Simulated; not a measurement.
# ReO6GdSr2, r2SCAN: a self-consistent calculation at fixed positions

Program: an electronic-structure code (development build), plane waves with its own PAW datasets. The cell is a known structure type with other elements put in, at an estimated volume. It was generated, and needn't be a real material.

## Input

Lengths are in Å, energies in eV and positions fractional. Keys for the starting density, mixing and convergence are left out.

```yaml
crystal:
  lattice:
    - [0.0, 4.11843, 4.11843]
    - [4.11843, 0.0, 4.11843]
    - [4.11843, 4.11843, 0.0]
  atoms:
    - { symbol: Re, position: [0.0, 0.0, 0.0] }
    - { symbol: O, position: [0.75, 0.25, 0.25] }
    - { symbol: O, position: [0.25, 0.75, 0.25] }
    - { symbol: O, position: [0.25, 0.75, 0.75] }
    - { symbol: O, position: [0.75, 0.25, 0.75] }
    - { symbol: O, position: [0.25, 0.25, 0.75] }
    - { symbol: O, position: [0.75, 0.75, 0.25] }
    - { symbol: Gd, position: [0.5, 0.5, 0.5] }
    - { symbol: Sr, position: [0.25, 0.25, 0.25] }
    - { symbol: Sr, position: [0.75, 0.75, 0.75] }
kpoints:
  mp_grid: { grid: [4, 4, 4], shift: [0.0, 0.0, 0.0] }
magnetization:
  spin_polarized: false
scf:
  occupations: { method: fermi_dirac }
  lower_state_search: standard
hamiltonian:
  pseudopotentials: { kind: paw }
  xc: r2scan
basis:
  ecutwfc: 500
```

## Result

- Free energy: -30750.5788 eV per cell, -3075.0579 eV per atom (its zero depends on the PAW datasets)
- Energy extrapolated to zero smearing: -30750.4512 eV per cell
- Valence electrons: 89
- k-points at the start of the run: 36 (the crystal's symmetry wasn't imposed)
- Spin: not polarised

Electrons near each atom are the smooth valence density's integral over a sphere (radii in Å: Re 1.40, O 0.95, Gd 1.40, Sr 1.40). The spheres may overlap, only waves up to 11 Å⁻¹ are summed, and the values aren't ionic charges.

| Atom | Electrons |
|---|---|
| Re 1 | 13.79 |
| O 2 | 5.74 |
| O 3 | 5.74 |
| O 4 | 5.74 |
| O 5 | 5.74 |
| O 6 | 5.74 |
| O 7 | 5.74 |
| Gd 8 | 16.77 |
| Sr 9 | 7.95 |
| Sr 10 | 7.95 |

Long-wave Fourier components of the smooth valence density, as its integral over the cell times exp(-iG·r), in electrons:

| h k l | d, Å | Re | Im |
|---|---|---|---|
| 0 0 1 | 4.756 | -2.73 | 0.00 |
| 0 1 0 | 4.756 | -2.72 | 0.00 |
| 1 0 0 | 4.756 | -2.73 | 0.00 |
| 1 1 1 | 4.756 | -2.73 | 0.00 |
| 0 1 1 | 4.118 | 21.6 | 0.00 |
| 1 0 1 | 4.118 | 21.6 | 0.00 |
| 1 1 0 | 4.118 | 21.6 | 0.00 |
| 1 2 1 | 2.912 | 18.0 | 0.00 |
| 2 1 1 | 2.912 | 18.0 | 0.00 |
| 0 1 -1 | 2.912 | 18.0 | 0.00 |
| 1 0 -1 | 2.912 | 18.0 | 0.00 |
| 1 1 2 | 2.912 | 18.0 | 0.00 |
| 1 -1 0 | 2.912 | 18.0 | 0.00 |
| 0 1 2 | 2.483 | -2.26 | 0.00 |

This state isn't known to be the ground state.
